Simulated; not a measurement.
# Sc2K2Si2, PBE: a self-consistent calculation at fixed positions

Program: an electronic-structure code (development build), plane waves with its own PAW datasets. The cell is a known structure type with other elements put in, at an estimated volume. It was generated, and needn't be a real material.

## Input

Lengths are in Å, energies in eV and positions fractional. Keys for the starting density, mixing and convergence are left out.

```yaml
crystal:
  lattice:
    - [0.0, 4.377979, 0.0]
    - [4.377979, 0.0, 0.0]
    - [2.188989, 2.188989, -8.042434]
  atoms:
    - { symbol: Sc, position: [0.5, 0.0, 0.0] }
    - { symbol: Sc, position: [0.0, 0.5, 0.0] }
    - { symbol: K, position: [0.326, 0.326, 0.348] }
    - { symbol: K, position: [0.674, 0.674, 0.652] }
    - { symbol: Si, position: [0.124, 0.124, 0.752] }
    - { symbol: Si, position: [0.876, 0.876, 0.248] }
kpoints:
  mp_grid: { grid: [4, 4, 3], shift: [0.5, 0.5, 0.0] }
magnetization:
  spin_polarized: false
scf:
  occupations: { method: fermi_dirac, width: 0.0123 }
  lower_state_search: "off"
hamiltonian:
  pseudopotentials: { kind: paw }
  xc: pbe
basis:
  ecutwfc: 420
```

## Result

- Free energy: -8617.6939 eV per cell, -1436.2823 eV per atom (its zero depends on the PAW datasets)
- Energy extrapolated to zero smearing: -8617.6903 eV per cell
- Valence electrons: 48
- k-points at the start of the run: 16
- Spin: not polarised

Electrons near each atom are the smooth valence density's integral over a sphere (radii in Å: Sc 1.40, K 1.40, Si 1.40). The spheres may overlap, only waves up to 11 Å⁻¹ are summed, and the values aren't ionic charges.

| Atom | Electrons |
|---|---|
| Sc 1 | 9.49 |
| Sc 2 | 9.49 |
| K 3 | 7.93 |
| K 4 | 7.93 |
| Si 5 | 3.13 |
| Si 6 | 3.13 |

Long-wave Fourier components of the smooth valence density, as its integral over the cell times exp(-iG·r), in electrons:

| h k l | d, Å | Re | Im |
|---|---|---|---|
| 0 0 1 | 8.042 | 10.7 | 0.00 |
| 0 1 0 | 4.224 | -2.76 | 0.00 |
| 0 1 1 | 4.224 | -2.76 | 0.00 |
| 1 0 0 | 4.224 | -2.76 | 0.00 |
| 1 0 1 | 4.224 | -2.76 | 0.00 |
| 0 0 2 | 4.021 | 7.05 | 0.00 |
| 0 1 2 | 3.391 | 9.05 | 0.00 |
| 0 1 -1 | 3.391 | 9.05 | 0.00 |
| 1 0 2 | 3.391 | 9.05 | 0.00 |
| 1 0 -1 | 3.391 | 9.05 | 0.00 |
| 1 1 1 | 3.096 | -0.11 | 0.00 |
| 1 -1 0 | 3.096 | -0.11 | 0.00 |
| 1 1 0 | 2.889 | -17.8 | 0.00 |
| 1 1 2 | 2.889 | -17.7 | 0.00 |

This state isn't known to be the ground state.
